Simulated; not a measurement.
# Yb3Cu2S8, r2SCAN: a self-consistent calculation at fixed positions

Program: an electronic-structure code (development build), plane waves with its own PAW datasets. The cell is a crystal's, with a point defect. It was generated, and needn't be a real material.

## Input

Lengths are in Å, energies in eV and positions fractional. Keys for the starting density, mixing and convergence are left out.

```yaml
crystal:
  lattice:
    - [0.070774, 5.431698, 5.505772]
    - [5.651012, -0.006984, 5.583529]
    - [5.509524, 5.367967, 0.134505]
  atoms:
    - { symbol: Yb, position: [0.088661, 0.637267, 0.625913] }
    - { symbol: Yb, position: [0.595267, 0.626371, 0.143119] }
    - { symbol: Yb, position: [0.588853, 0.122228, 0.67272] }
    - { symbol: Cu, position: [0.937601, 0.035378, 0.007051] }
    - { symbol: Cu, position: [0.226977, 0.259445, 0.271731] }
    - { symbol: S, position: [0.358466, 0.391437, 0.397941] }
    - { symbol: S, position: [0.376506, 0.837484, 0.907433] }
    - { symbol: S, position: [0.372921, 0.359666, 0.882472] }
    - { symbol: S, position: [0.87576, 0.383171, 0.854839] }
    - { symbol: S, position: [0.854516, 0.378232, 0.361394] }
    - { symbol: S, position: [0.892271, 0.880328, 0.885211] }
    - { symbol: S, position: [0.36373, 0.899459, 0.344393] }
    - { symbol: S, position: [0.855558, 0.843047, 0.388098] }
kpoints:
  mp_grid: { grid: [3, 3, 3], shift: [0.5, 0.5, 0.5] }
magnetization:
  spin_polarized: false
scf:
  occupations: { method: fermi_dirac }
  lower_state_search: standard
hamiltonian:
  pseudopotentials: { kind: paw }
  xc: r2scan
basis:
  ecutwfc: 500
```

## Result

- Free energy: -61936.0759 eV per cell, -4764.3135 eV per atom (its zero depends on the PAW datasets)
- Energy extrapolated to zero smearing: -61935.6963 eV per cell
- Valence electrons: 158
- k-points at the start of the run: 14
- Spin: not polarised

Electrons near each atom are the smooth valence density's integral over a sphere (radii in Å: Yb 1.40, Cu 1.40, S 1.32). The spheres may overlap, only waves up to 11 Å⁻¹ are summed, and the values aren't ionic charges.

| Atom | Electrons |
|---|---|
| Yb 1 | 22.02 |
| Yb 2 | 22.11 |
| Yb 3 | 21.97 |
| Cu 4 | 18.55 |
| Cu 5 | 18.30 |
| S 6 | 5.39 |
| S 7 | 5.20 |
| S 8 | 5.22 |
| S 9 | 5.22 |
| S 10 | 5.19 |
| S 11 | 5.36 |
| S 12 | 5.15 |
| S 13 | 5.16 |

Long-wave Fourier components of the smooth valence density, as its integral over the cell times exp(-iG·r), in electrons:

| h k l | d, Å | Re | Im |
|---|---|---|---|
| 0 1 0 | 6.405 | 1.21 | -3.80 |
| 1 1 1 | 6.395 | -24.5 | -27.8 |
| 1 0 0 | 6.289 | 1.20 | 1.17 |
| 0 0 1 | 6.191 | 4.35 | -1.68 |
| 0 1 1 | 5.541 | 8.92 | 18.6 |
| 1 1 0 | 5.474 | -5.07 | 21.5 |
| 1 0 1 | 5.403 | -9.38 | 25.8 |
| 1 2 1 | 3.972 | 50.0 | 5.59 |
| 1 -1 0 | 3.894 | 11.0 | 5.83 |
| 2 1 1 | 3.866 | 48.4 | 12.9 |
| 1 1 2 | 3.843 | 48.2 | -1.03 |
| 0 1 -1 | 3.825 | 14.0 | -8.85 |
| 1 0 -1 | 3.821 | 9.78 | 8.63 |
| 0 2 1 | 3.375 | 31.5 | 15.0 |

This state isn't known to be the ground state.
